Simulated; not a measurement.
# Ru2F6, PBE with spin-orbit coupling: a self-consistent calculation at fixed positions

Program: an electronic-structure code (development build), plane waves with its own PAW datasets. The cell matches entry 2310598 of the Crystallography Open Database, at 0.972 times its volume per atom.

## Input

Lengths are in Å, energies in eV and positions fractional. Keys for the starting density, mixing and convergence are left out.

```yaml
crystal:
  lattice:
    - [0.0, -2.769376, 4.066891]
    - [2.259352, -1.601481, -4.066891]
    - [3.098168, 1.601481, 4.066891]
  atoms:
    - { symbol: Ru, position: [0.0, 0.0, 0.0], spin: 2, spin_axis: [0.57828, 0.29892, 0.7591] }
    - { symbol: Ru, position: [0.5, 0.5, 0.5], spin: 2, spin_axis: [0.57828, 0.29892, 0.7591] }
    - { symbol: F, position: [0.4, 0.9, 0.75] }
    - { symbol: F, position: [0.1, 0.25, 0.75] }
    - { symbol: F, position: [0.75, 0.6, 0.75] }
    - { symbol: F, position: [0.6, 0.1, 0.25] }
    - { symbol: F, position: [0.9, 0.75, 0.25] }
    - { symbol: F, position: [0.25, 0.4, 0.25] }
kpoints:
  mp_grid: { grid: [5, 5, 4], shift: [0.0, 0.0, 0.0] }
magnetization:
  noncollinear: true
  spin_orbit: true
scf:
  occupations: { method: fermi_dirac }
hamiltonian:
  pseudopotentials: { kind: paw_fr }
  xc: pbe
basis:
  ecutwfc: 420
```

## Result

- Free energy: -16606.5481 eV per cell, -2075.8185 eV per atom (its zero depends on the PAW datasets)
- Energy extrapolated to zero smearing: -16606.4709 eV per cell
- Valence electrons: 74
- k-points at the start of the run: 33
- Spin: spinor wavefunctions
- Total spin moment of the cell: about (1.5, 0.8, 0.6) μB

Electrons near each atom are the smooth valence density's integral over a sphere (radii in Å: Ru 1.40, F 0.96). The spheres may overlap, only waves up to 11 Å⁻¹ are summed, and the values aren't ionic charges. The spin moments are the program's own, under a smooth weight round each atom that overlaps its neighbours', so an atom can show some of a neighbour's spin and they needn't add up to the total.

| Atom | Electrons | Spin moment (x, y, z), μB |
|---|---|---|
| Ru 1 | 15.63 | 0.55, 0.28, 0.19 |
| Ru 2 | 15.63 | 0.55, 0.28, 0.19 |
| F 3 | 6.75 | 0.11, 0.06, 0.04 |
| F 4 | 6.75 | 0.11, 0.06, 0.04 |
| F 5 | 6.75 | 0.11, 0.06, 0.04 |
| F 6 | 6.75 | 0.11, 0.06, 0.04 |
| F 7 | 6.75 | 0.11, 0.06, 0.04 |
| F 8 | 6.75 | 0.11, 0.06, 0.04 |

Long-wave Fourier components of the smooth valence density, as its integral over the cell times exp(-iG·r), in electrons:

| h k l | d, Å | Re | Im |
|---|---|---|---|
| 1 -1 0 | 3.613 | 23.8 | 0.00 |
| 0 1 -1 | 3.613 | 23.8 | 0.00 |
| 1 0 1 | 3.613 | 23.8 | 0.00 |
| 0 1 1 | 2.661 | 15.3 | 0.00 |
| 1 0 -1 | 2.661 | 15.3 | 0.00 |
| 1 -1 2 | 2.661 | 15.3 | 0.00 |
| 1 1 0 | 2.460 | 1.41 | 0.00 |
| 1 -2 1 | 2.460 | 1.41 | 0.00 |
| 2 -1 1 | 2.460 | 1.41 | 0.00 |
| 0 0 2 | 2.271 | -12.7 | 0.00 |
| 1 1 1 | 2.163 | 22.0 | 0.00 |
| 1 1 -1 | 2.163 | -22.0 | 0.00 |
| 1 -2 0 | 2.163 | -22.0 | 0.00 |
| 2 -1 0 | 2.163 | 22.0 | 0.00 |

This state isn't known to be the ground state.
